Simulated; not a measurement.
# Cu2Ba2Te6Y2, PBE: a self-consistent calculation at fixed positions

Program: an electronic-structure code (development build), plane waves with its own PAW datasets. The cell is strained, with displaced atoms. It was generated, and needn't be a real material.

## Input

Lengths are in Å, energies in eV and positions fractional. Keys for the starting density, mixing and convergence are left out.

```yaml
crystal:
  lattice:
    - [4.498325, 0.040868, 0.09405]
    - [2.180882, -7.481629, 0.210108]
    - [-0.241205, 0.250335, -11.438274]
  atoms:
    - { symbol: Cu, position: [0.438547, 0.112595, 0.772762] }
    - { symbol: Cu, position: [0.582828, 0.003588, 0.256253] }
    - { symbol: Ba, position: [0.7976, 0.496895, 0.764169] }
    - { symbol: Ba, position: [0.232045, 0.50746, 0.243608] }
    - { symbol: Te, position: [0.325373, 0.271747, 0.949131] }
    - { symbol: Te, position: [0.58829, 0.6977, 0.420081] }
    - { symbol: Te, position: [0.674559, 0.743542, 0.036327] }
    - { symbol: Te, position: [0.315719, 0.282174, 0.576038] }
    - { symbol: "Y", position: [0.983204, 0.99256, 0.975384] }
    - { symbol: "Y", position: [0.981782, 0.014251, 0.499887] }
    - { symbol: Te, position: [0.051573, 0.858105, 0.73325] }
    - { symbol: Te, position: [0.889886, 0.153129, 0.251167] }
kpoints:
  mp_grid: { grid: [4, 3, 2], shift: [0.0, 0.5, 0.0] }
magnetization:
  spin_polarized: false
scf:
  occupations: { method: fermi_dirac }
  lower_state_search: "off"
hamiltonian:
  pseudopotentials: { kind: paw }
  xc: pbe
basis:
  ecutwfc: 420
```

## Result

- Free energy: -74738.5295 eV per cell, -6228.2108 eV per atom (its zero depends on the PAW datasets)
- Energy extrapolated to zero smearing: -74738.5279 eV per cell
- Valence electrons: 176
- k-points at the start of the run: 14
- Spin: not polarised

Electrons near each atom are the smooth valence density's integral over a sphere (radii in Å: Cu 1.40, Ba 1.40, Te 1.40, Y 1.40). The spheres may overlap, only waves up to 11 Å⁻¹ are summed, and the values aren't ionic charges.

| Atom | Electrons |
|---|---|
| Cu 1 | 18.57 |
| Cu 2 | 18.81 |
| Ba 3 | 7.37 |
| Ba 4 | 7.37 |
| Te 5 | 14.32 |
| Te 6 | 14.17 |
| Te 7 | 14.24 |
| Te 8 | 14.24 |
| Y 9 | 8.85 |
| Y 10 | 8.74 |
| Te 11 | 14.23 |
| Te 12 | 14.58 |

Long-wave Fourier components of the smooth valence density, as its integral over the cell times exp(-iG·r), in electrons:

| h k l | d, Å | Re | Im |
|---|---|---|---|
| 0 0 1 | 11.422 | 3.69 | 2.30 |
| 0 1 0 | 7.496 | 41.7 | -13.2 |
| 0 1 -1 | 6.398 | -6.03 | 1.35 |
| 0 1 1 | 6.144 | 12.7 | -2.30 |
| 0 0 2 | 5.711 | -20.0 | 9.51 |
| 0 1 -2 | 4.643 | -20.9 | 8.77 |
| 0 1 2 | 4.449 | -24.8 | 14.6 |
| 1 0 0 | 4.329 | -18.4 | 2.61 |
| 1 1 0 | 4.282 | -28.6 | 14.6 |
| 1 0 -1 | 4.086 | -28.8 | -1.68 |
| 1 1 -1 | 4.082 | -3.35 | 12.1 |
| 1 0 1 | 4.010 | 28.5 | 9.12 |
| 1 1 1 | 3.942 | -19.2 | -1.58 |
| 0 0 3 | 3.808 | 9.50 | 7.04 |

This state isn't known to be the ground state.
